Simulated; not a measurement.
# Os2O4, PBE +U: a self-consistent calculation at fixed positions

Program: an electronic-structure code (development build), plane waves with its own PAW datasets. The cell is a known structure type with other elements put in, at an estimated volume. It was generated, and needn't be a real material.

## Input

Lengths are in Å, energies in eV and positions fractional. Keys for the starting density, mixing and convergence are left out.

```yaml
crystal:
  lattice:
    - [4.56678442, 0.0, 0.0]
    - [0.0, 4.56678442, 0.0]
    - [0.0, 0.0, 3.00198339]
  symmetry: { detect: false, time_reversal: true }
  atoms:
    - { symbol: Os, position: [0.0, 0.0, 0.0], spin: 4.0 }
    - { symbol: Os, position: [0.5, 0.5, 0.5], spin: 4.0 }
    - { symbol: O, position: [0.304, 0.304, 0.0] }
    - { symbol: O, position: [0.696, 0.696, 0.0] }
    - { symbol: O, position: [0.804, 0.196, 0.5] }
    - { symbol: O, position: [0.196, 0.804, 0.5] }
kpoints:
  mp_grid: { grid: [4, 4, 6], shift: [0.0, 0.0, 0.0] }
magnetization:
  spin_polarized: true
scf:
  occupations: { method: fermi_dirac }
hamiltonian:
  pseudopotentials: { kind: paw }
  xc: pbe
  hubbard:
    projectors: all-electron-ortho-atomic
    sites: [{ species: Os, l: d, u_eff: 3.89 }]
basis:
  ecutwfc: 420
```

## Result

- Free energy: -25027.2166 eV per cell, -4171.2028 eV per atom (its zero depends on the PAW datasets)
- Energy extrapolated to zero smearing: -25027.2144 eV per cell
- Valence electrons: 56
- k-points at the start of the run: 52
- Spin: collinear
- Total spin moment of the cell: about 0.0 μB

Electrons near each atom are the smooth valence density's integral over a sphere (radii in Å: Os 1.40, O 0.95). The spheres may overlap, only waves up to 11 Å⁻¹ are summed, and the values aren't ionic charges. The spin moments are the program's own, from other spheres that don't overlap.

| Atom | Electrons | Spin moment, μB |
|---|---|---|
| Os 1 | 15.60 | -0.87 |
| Os 2 | 15.60 | 0.87 |
| O 3 | 5.87 | 0.02 |
| O 4 | 5.87 | 0.02 |
| O 5 | 5.87 | -0.02 |
| O 6 | 5.87 | -0.02 |

Long-wave Fourier components of the smooth valence density, as its integral over the cell times exp(-iG·r), in electrons:

| h k l | d, Å | Re | Im |
|---|---|---|---|
| 1 1 0 | 3.229 | 21.1 | 0.00 |
| 1 -1 0 | 3.229 | 21.1 | 0.00 |
| 0 1 1 | 2.509 | 9.45 | 0.00 |
| 0 1 -1 | 2.509 | 9.45 | 0.00 |
| 1 0 1 | 2.509 | 9.45 | 0.00 |
| 1 0 -1 | 2.509 | 9.45 | 0.00 |
| 0 2 0 | 2.283 | 1.91 | 0.00 |
| 2 0 0 | 2.283 | 1.91 | 0.00 |
| 1 1 1 | 2.199 | -12.0 | 0.00 |
| 1 1 -1 | 2.199 | -12.0 | 0.00 |
| 1 -1 1 | 2.199 | 12.0 | 0.00 |
| 1 -1 -1 | 2.199 | 12.0 | 0.00 |
| 1 2 0 | 2.042 | 7.58 | 0.00 |
| 1 -2 0 | 2.042 | -7.58 | 0.00 |

This state isn't known to be the ground state.
